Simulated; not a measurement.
# Os2OHZr2, PBE: a self-consistent calculation at fixed positions

Program: an electronic-structure code (development build), plane waves with its own PAW datasets. The cell is a crystal's, with a point defect. It was generated, and needn't be a real material.

## Input

Lengths are in Å, energies in eV and positions fractional. Keys for the starting density, mixing and convergence are left out.

```yaml
crystal:
  lattice:
    - [1.609463, 2.78564, 0.010323]
    - [-1.598661, 2.779403, 0.003407]
    - [0.014101, -1.834727, 8.195361]
  atoms:
    - { symbol: Os, position: [0.37972, 0.390641, 0.144067], spin: 2, spin_axis: [0.46636, 0.46683, -0.75138] }
    - { symbol: Os, position: [0.654613, 0.613862, 0.83928], spin: 2, spin_axis: [0.5464, -0.24556, 0.80072] }
    - { symbol: O, position: [0.190465, 0.200875, 0.606662] }
    - { symbol: H, position: [0.791727, 0.794083, 0.394774] }
    - { symbol: Zr, position: [0.100646, 0.132682, 0.359027] }
    - { symbol: Zr, position: [0.897923, 0.854325, 0.648997] }
kpoints:
  mp_grid: { grid: [6, 6, 3], shift: [0.5, 0.5, 0.0] }
magnetization:
  noncollinear: true
  spin_orbit: false
scf:
  occupations: { method: fermi_dirac, width: 0.0257 }
hamiltonian:
  pseudopotentials: { kind: paw }
  xc: pbe
basis:
  ecutwfc: 420
```

## Result

- Free energy: -31713.5523 eV per cell, -5285.5921 eV per atom (its zero depends on the PAW datasets)
- Energy extrapolated to zero smearing: -31713.5464 eV per cell
- Valence electrons: 63
- k-points at the start of the run: 54
- Spin: spinor wavefunctions, with every site's spin moment under 0.01 μB

Electrons near each atom are the smooth valence density's integral over a sphere (radii in Å: Os 1.40, O 0.95, H 0.66, Zr 1.40). The spheres may overlap, only waves up to 11 Å⁻¹ are summed, and the values aren't ionic charges.

| Atom | Electrons |
|---|---|
| Os 1 | 14.78 |
| Os 2 | 15.12 |
| O 3 | 6.19 |
| H 4 | 0.83 |
| Zr 5 | 10.98 |
| Zr 6 | 12.07 |

Long-wave Fourier components of the smooth valence density, as its integral over the cell times exp(-iG·r), in electrons:

| h k l | d, Å | Re | Im |
|---|---|---|---|
| 0 0 1 | 8.200 | -1.48 | 4.20 |
| 0 0 2 | 4.100 | -10.7 | -4.70 |
| 1 0 0 | 2.768 | -0.24 | -1.98 |
| 1 1 -1 | 2.763 | -3.99 | 6.35 |
| 0 1 0 | 2.757 | -4.23 | -2.79 |
| 0 0 3 | 2.733 | -3.67 | 0.03 |
| 1 1 0 | 2.717 | -3.02 | -2.28 |
| 1 0 -1 | 2.712 | -0.31 | 1.03 |
| 0 1 -1 | 2.707 | -0.19 | 1.96 |
| 1 0 1 | 2.542 | -22.9 | 4.26 |
| 1 1 -2 | 2.530 | -21.2 | -0.74 |
| 0 1 1 | 2.528 | -22.4 | 2.42 |
| 1 1 1 | 2.427 | 8.61 | -0.95 |
| 0 1 -2 | 2.418 | 8.45 | -1.83 |

This state isn't known to be the ground state.
